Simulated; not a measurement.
# CH3F, BLYP: a self-consistent calculation at fixed positions

Program: an electronic-structure code (development build), plane waves with its own PAW datasets. The system is an isolated atom, molecule or cluster in a periodic box.

## Input

Lengths are in Å, energies in eV and positions fractional. Keys for the starting density, mixing and convergence are left out.

```yaml
crystal:
  lattice:
    - [11.898276, 0.0, 0.0]
    - [0.0, 11.558076, 0.0]
    - [0.0, 0.0, 11.60848]
  atoms:
    - { symbol: C, position: [0.492786986, 0.50703699, 0.485314113] }
    - { symbol: H, position: [0.420881947, 0.494099086, 0.568611053] }
    - { symbol: F, position: [0.579118053, 0.539530881, 0.526366534] }
    - { symbol: H, position: [0.432890628, 0.566729822, 0.443640929] }
    - { symbol: H, position: [0.496124148, 0.433270178, 0.431388947] }
kpoints:
  mp_grid: { grid: [1, 1, 1], shift: [0.0, 0.0, 0.0] }
magnetization:
  spin_polarized: false
scf:
  occupations: { method: fermi_dirac }
  lower_state_search: "off"
hamiltonian:
  pseudopotentials: { kind: paw }
  xc: blyp
basis:
  ecutwfc: 420
```

## Result

- Free energy: -1108.7355 eV per cell, -221.7471 eV per atom (its zero depends on the PAW datasets)
- Energy extrapolated to zero smearing: -1108.7355 eV per cell
- Valence electrons: 14
- k-points at the start of the run: 1
- Spin: not polarised

Electrons near each atom are the smooth valence density's integral over a sphere (radii in Å: C 1.06, H 0.66, F 0.96). The spheres may overlap, only waves up to 11 Å⁻¹ are summed, and the values aren't ionic charges.

| Atom | Electrons |
|---|---|
| C 1 | 5.55 |
| H 2 | 0.71 |
| F 3 | 7.05 |
| H 4 | 0.88 |
| H 5 | 0.93 |

Long-wave Fourier components of the smooth valence density, as its integral over the cell times exp(-iG·r), in electrons:

| h k l | d, Å | Re | Im |
|---|---|---|---|
| 1 0 0 | 11.898 | -12.6 | 2.26 |
| 0 0 1 | 11.608 | -13.3 | 0.50 |
| 0 1 0 | 11.558 | -13.2 | 1.84 |
| 1 0 1 | 8.309 | 11.4 | -2.59 |
| 1 0 -1 | 8.309 | 12.4 | -1.91 |
| 1 1 0 | 8.290 | 11.2 | -3.73 |
| 1 -1 0 | 8.290 | 12.6 | -0.60 |
| 0 1 1 | 8.191 | 12.3 | -2.31 |
| 0 1 -1 | 8.191 | 12.8 | -1.26 |
| 1 1 1 | 6.747 | -9.92 | 3.85 |
| 1 1 -1 | 6.747 | -11.3 | 3.51 |
| 1 -1 1 | 6.747 | -11.7 | 1.18 |
| 1 -1 -1 | 6.747 | -12.2 | 0.08 |
| 2 0 0 | 5.949 | 8.91 | -3.72 |

This state isn't known to be the ground state.
